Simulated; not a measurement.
# La2Si4Al2, PBE: a self-consistent calculation at fixed positions

Program: an electronic-structure code (development build), plane waves with its own PAW datasets. The cell is strained, with displaced atoms. It was generated, and needn't be a real material.

## Input

Lengths are in Å, energies in eV and positions fractional. Keys for the starting density, mixing and convergence are left out.

```yaml
crystal:
  lattice:
    - [2.12571, 3.651732, -0.014482]
    - [-2.083497, 3.62736, -0.048649]
    - [0.093127, -0.099347, 11.596468]
  atoms:
    - { symbol: La, position: [0.995222, 0.004696, 0.181914] }
    - { symbol: La, position: [0.014752, 0.965914, 0.821617] }
    - { symbol: Si, position: [0.331329, 0.31552, 0.994103] }
    - { symbol: Si, position: [0.673631, 0.670057, 0.002176] }
    - { symbol: Si, position: [0.321843, 0.345638, 0.350539] }
    - { symbol: Si, position: [0.662387, 0.687054, 0.640652] }
    - { symbol: Al, position: [0.350306, 0.325894, 0.583175] }
    - { symbol: Al, position: [0.645302, 0.664828, 0.412774] }
kpoints:
  mp_grid: { grid: [5, 5, 2], shift: [0.0, 0.0, 0.5] }
magnetization:
  spin_polarized: false
scf:
  occupations: { method: fermi_dirac }
  lower_state_search: "off"
hamiltonian:
  pseudopotentials: { kind: paw }
  xc: pbe
basis:
  ecutwfc: 420
```

## Result

- Free energy: -16122.3502 eV per cell, -2015.2938 eV per atom (its zero depends on the PAW datasets)
- Energy extrapolated to zero smearing: -16122.2888 eV per cell
- Valence electrons: 44
- k-points at the start of the run: 25
- Spin: not polarised

Electrons near each atom are the smooth valence density's integral over a sphere (radii in Å: La 1.40, Si 1.40, Al 1.40). The spheres may overlap, only waves up to 11 Å⁻¹ are summed, and the values aren't ionic charges.

| Atom | Electrons |
|---|---|
| La 1 | 8.24 |
| La 2 | 8.24 |
| Si 3 | 3.48 |
| Si 4 | 3.48 |
| Si 5 | 3.43 |
| Si 6 | 3.43 |
| Al 7 | 2.09 |
| Al 8 | 2.09 |

Long-wave Fourier components of the smooth valence density, as the integral over the cell of the density times exp(-iG·r), in electrons:

| h k l | d, Å | Re | Im |
|---|---|---|---|
| 0 0 1 | 11.594 | 6.86 | -0.20 |
| 0 0 2 | 5.797 | -4.16 | 0.33 |
| 0 0 3 | 3.865 | -3.81 | 0.83 |
| 1 0 0 | 3.662 | 6.19 | -0.42 |
| 1 1 0 | 3.639 | 5.94 | 0.67 |
| 0 1 0 | 3.625 | 6.42 | 1.07 |
| 1 0 1 | 3.498 | 3.69 | -0.26 |
| 1 1 -1 | 3.489 | 3.32 | 0.45 |
| 1 0 -1 | 3.487 | 5.52 | 0.05 |
| 0 1 -1 | 3.482 | 6.98 | 0.08 |
| 1 1 1 | 3.455 | 4.75 | 0.00 |
| 0 1 1 | 3.438 | 1.91 | 0.33 |
| 1 1 -2 | 3.106 | -5.01 | -0.71 |
| 0 1 -2 | 3.105 | -6.83 | -0.25 |

This state isn't known to be the ground state.
